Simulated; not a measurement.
# S4La2Ag2, B3LYP: a self-consistent calculation at fixed positions

Program: an electronic-structure code (development build), plane waves with its own PAW datasets. The cell is a known structure type with other elements put in, then strained and with its atoms displaced. It was generated, and needn't be a real material.

## Input

Lengths are in Å, energies in eV and positions fractional. Keys for the starting density, mixing and convergence are left out.

```yaml
crystal:
  lattice:
    - [0.02832, 8.001201, -0.068029]
    - [7.933036, 0.02832, 0.043793]
    - [3.946644, 4.06763, -6.140543]
  atoms:
    - { symbol: S, position: [0.807827, 0.786458, 0.438199] }
    - { symbol: S, position: [0.526156, 0.00023, 0.977534] }
    - { symbol: La, position: [0.976737, 0.990961, 0.016761] }
    - { symbol: La, position: [0.720989, 0.205884, 0.523072] }
    - { symbol: Ag, position: [0.546738, 0.529242, 0.889233] }
    - { symbol: Ag, position: [0.292596, 0.83272, 0.399767] }
    - { symbol: S, position: [0.260047, 0.227705, 0.525754] }
    - { symbol: S, position: [0.936447, 0.475829, 0.081286] }
kpoints:
  mp_grid: { grid: [2, 2, 2], shift: [0, 0, 0] }
magnetization:
  spin_polarized: false
scf:
  occupations: { method: fermi_dirac }
hamiltonian:
  pseudopotentials: { kind: paw }
  xc: b3lyp
basis:
  ecutwfc: 420
```

## Result

The hybrid ran on the mesh above. Its free energy and density were then corrected to a 3×3×3 mesh, by adding the change that a BLYP run showed between the two meshes.

- Free energy: -31371.1325 eV per cell, -3921.3916 eV per atom (its zero depends on the PAW datasets)
- Valence electrons: 84
- k-points at the start of the run: 8
- Spin: not polarised

Electrons near each atom are the smooth valence density's integral over a sphere (radii in Å: S 1.32, La 1.40, Ag 1.40). The spheres may overlap, only waves up to 11 Å⁻¹ are summed, and the values aren't ionic charges.

| Atom | Electrons |
|---|---|
| S 1 | 5.25 |
| S 2 | 5.21 |
| La 3 | 7.99 |
| La 4 | 8.00 |
| Ag 5 | 17.68 |
| Ag 6 | 17.74 |
| S 7 | 5.10 |
| S 8 | 5.18 |

Long-wave Fourier components of the smooth valence density, as its integral over the cell times exp(-iG·r), in electrons:

| h k l | d, Å | Re | Im |
|---|---|---|---|
| 1 0 1 | 6.752 | -12.0 | 0.93 |
| 0 1 0 | 6.693 | 4.11 | 9.60 |
| 1 0 0 | 6.647 | -13.1 | 0.23 |
| 0 1 1 | 6.625 | -4.79 | -14.9 |
| 0 0 1 | 6.128 | -0.96 | -1.85 |
| 1 1 1 | 5.653 | -0.01 | 3.05 |
| 1 -1 0 | 5.613 | 0.45 | -6.70 |
| 1 -1 1 | 4.181 | 18.0 | 20.2 |
| 1 1 2 | 4.164 | 18.6 | 21.5 |
| 1 1 0 | 4.146 | 20.1 | -13.3 |
| 1 -1 -1 | 4.098 | 21.5 | -14.4 |
| 2 0 1 | 4.000 | 56.1 | 3.27 |
| 0 2 1 | 3.966 | 54.1 | 1.13 |
| 1 0 2 | 3.664 | 7.40 | -18.4 |

This state isn't known to be the ground state.
